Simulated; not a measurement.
# F6AuCs3, Hartree-Fock: a self-consistent calculation at fixed positions

Program: an electronic-structure code (development build), plane waves with its own PAW datasets. The cell is a known structure type with other elements put in, then strained and with its atoms displaced. It was generated, and needn't be a real material.

## Input

Lengths are in Å, energies in eV and positions fractional. Keys for the starting density, mixing and convergence are left out.

```yaml
crystal:
  lattice:
    - [-0.005872, 6.724594, 0.039267]
    - [6.73963, -0.005872, -0.01211]
    - [3.375475, 3.331487, -4.753923]
  atoms:
    - { symbol: F, position: [0.990075, 0.278677, 0.008202] }
    - { symbol: F, position: [0.30626, 0.014824, 0.998162] }
    - { symbol: F, position: [0.996253, 0.747457, 0.005436] }
    - { symbol: F, position: [0.71895, 0.004899, 0.984236] }
    - { symbol: Au, position: [0.963285, 0.993548, 0.038605] }
    - { symbol: F, position: [0.217842, 0.197276, 0.585161] }
    - { symbol: F, position: [0.786163, 0.743701, 0.40163] }
    - { symbol: Cs, position: [0.510472, 0.533534, 0.997488] }
    - { symbol: Cs, position: [0.758354, 0.276172, 0.498721] }
    - { symbol: Cs, position: [0.233579, 0.742162, 0.578053] }
kpoints:
  mp_grid: { grid: [2, 2, 2], shift: [0, 0, 0] }
magnetization:
  spin_polarized: false
scf:
  occupations: { method: fermi_dirac }
hamiltonian:
  pseudopotentials: { kind: paw }
  xc: hf
basis:
  ecutwfc: 420
```

## Result

The hybrid ran on the mesh above. Its free energy and density were then corrected to a 3×4×4 mesh, by adding the change that a PBE run showed between the two meshes.

- Free energy: -34631.9629 eV per cell, -3463.1963 eV per atom (its zero depends on the PAW datasets)
- Valence electrons: 88
- k-points at the start of the run: 8
- Spin: not polarised

Electrons near each atom are the smooth valence density's integral over a sphere (radii in Å: F 0.96, Au 1.40, Cs 1.40). The spheres may overlap, only waves up to 11 Å⁻¹ are summed, and the values aren't ionic charges.

| Atom | Electrons |
|---|---|
| F 1 | 6.94 |
| F 2 | 6.83 |
| F 3 | 6.98 |
| F 4 | 6.96 |
| Au 5 | 19.23 |
| F 6 | 6.83 |
| F 7 | 7.01 |
| Cs 8 | 6.66 |
| Cs 9 | 6.70 |
| Cs 10 | 6.70 |

Long-wave Fourier components of the smooth valence density, as its integral over the cell times exp(-iG·r), in electrons:

| h k l | d, Å | Re | Im |
|---|---|---|---|
| 1 0 0 | 5.526 | 22.7 | 4.72 |
| 0 1 1 | 5.513 | 25.5 | -0.04 |
| 0 1 0 | 5.494 | 22.7 | 1.49 |
| 1 0 1 | 5.465 | 25.6 | -0.11 |
| 0 0 1 | 4.767 | 24.8 | -1.21 |
| 1 -1 0 | 4.764 | 17.3 | -0.06 |
| 1 1 1 | 4.756 | 16.6 | 5.13 |
| 1 -1 -1 | 3.388 | 8.79 | 10.1 |
| 1 1 0 | 3.377 | 7.35 | 0.55 |
| 0 2 1 | 3.370 | 33.9 | 0.07 |
| 2 0 1 | 3.362 | 36.8 | 2.60 |
| 1 1 2 | 3.357 | 7.96 | -8.82 |
| 1 -1 1 | 3.352 | 8.02 | 0.28 |
| 1 0 -1 | 2.886 | 5.91 | 6.53 |

This state isn't known to be the ground state.
